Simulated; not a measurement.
# Rb2PtCl6Br, r2SCAN: a self-consistent calculation at fixed positions

Program: an electronic-structure code (development build), plane waves with its own PAW datasets. The cell is a crystal's, with a point defect. It was generated, and needn't be a real material.

## Input

Lengths are in Å, energies in eV and positions fractional. Keys for the starting density, mixing and convergence are left out.

```yaml
crystal:
  lattice:
    - [-0.014367, 5.10748, 5.039629]
    - [5.128156, -0.001359, 5.026621]
    - [5.127211, 5.093527, -0.000414]
  atoms:
    - { symbol: Rb, position: [0.270401, 0.257378, 0.224764] }
    - { symbol: Rb, position: [0.75456, 0.725611, 0.749976] }
    - { symbol: Pt, position: [0.026301, 0.968496, 0.017405] }
    - { symbol: Cl, position: [0.723001, 0.219282, 0.264164] }
    - { symbol: Cl, position: [0.229468, 0.777235, 0.273763] }
    - { symbol: Cl, position: [0.241167, 0.759619, 0.741365] }
    - { symbol: Cl, position: [0.724663, 0.238361, 0.766202] }
    - { symbol: Cl, position: [0.186957, 0.250892, 0.767547] }
    - { symbol: Cl, position: [0.75978, 0.769923, 0.247024] }
    - { symbol: Br, position: [0.443255, 0.456024, 0.458677] }
kpoints:
  mp_grid: { grid: [3, 3, 3], shift: [0.5, 0.0, 0.5] }
magnetization:
  spin_polarized: false
scf:
  occupations: { method: fermi_dirac, width: 0.1052 }
  lower_state_search: "off"
hamiltonian:
  pseudopotentials: { kind: paw }
  xc: r2scan
total_charge: 2
basis:
  ecutwfc: 500
```

## Result

- Free energy: -28403.1368 eV per cell, -2840.3137 eV per atom (its zero depends on the PAW datasets)
- Energy extrapolated to zero smearing: -28403.0313 eV per cell
- Valence electrons: 83
- k-points at the start of the run: 14
- Spin: not polarised

Electrons near each atom are the smooth valence density's integral over a sphere (radii in Å: Rb 1.40, Pt 1.40, Cl 1.28, Br 1.40). The spheres may overlap, only waves up to 11 Å⁻¹ are summed, and the values aren't ionic charges.

| Atom | Electrons |
|---|---|
| Rb 1 | 7.42 |
| Rb 2 | 7.42 |
| Pt 3 | 16.75 |
| Cl 4 | 6.14 |
| Cl 5 | 6.22 |
| Cl 6 | 6.05 |
| Cl 7 | 5.99 |
| Cl 8 | 6.23 |
| Cl 9 | 6.11 |
| Br 10 | 6.02 |

Long-wave Fourier components of the smooth valence density, as its integral over the cell times exp(-iG·r), in electrons:

| h k l | d, Å | Re | Im |
|---|---|---|---|
| 1 0 0 | 5.893 | 11.3 | -3.82 |
| 0 1 0 | 5.872 | 12.2 | 1.48 |
| 0 0 1 | 5.871 | 10.9 | -2.73 |
| 1 1 1 | 5.870 | 15.0 | -4.44 |
| 0 1 1 | 5.135 | 16.3 | -1.59 |
| 1 0 1 | 5.101 | 15.6 | 0.93 |
| 1 1 0 | 5.033 | 16.3 | 5.51 |
| 1 -1 0 | 3.624 | 16.4 | -5.59 |
| 1 1 2 | 3.614 | 15.2 | 2.40 |
| 1 0 -1 | 3.599 | 17.4 | -2.54 |
| 1 2 1 | 3.590 | 15.3 | 3.37 |
| 2 1 1 | 3.587 | 15.3 | -0.34 |
| 0 1 -1 | 3.578 | 16.5 | 3.73 |
| 1 -1 -1 | 3.094 | 10.6 | -1.57 |

This state isn't known to be the ground state.
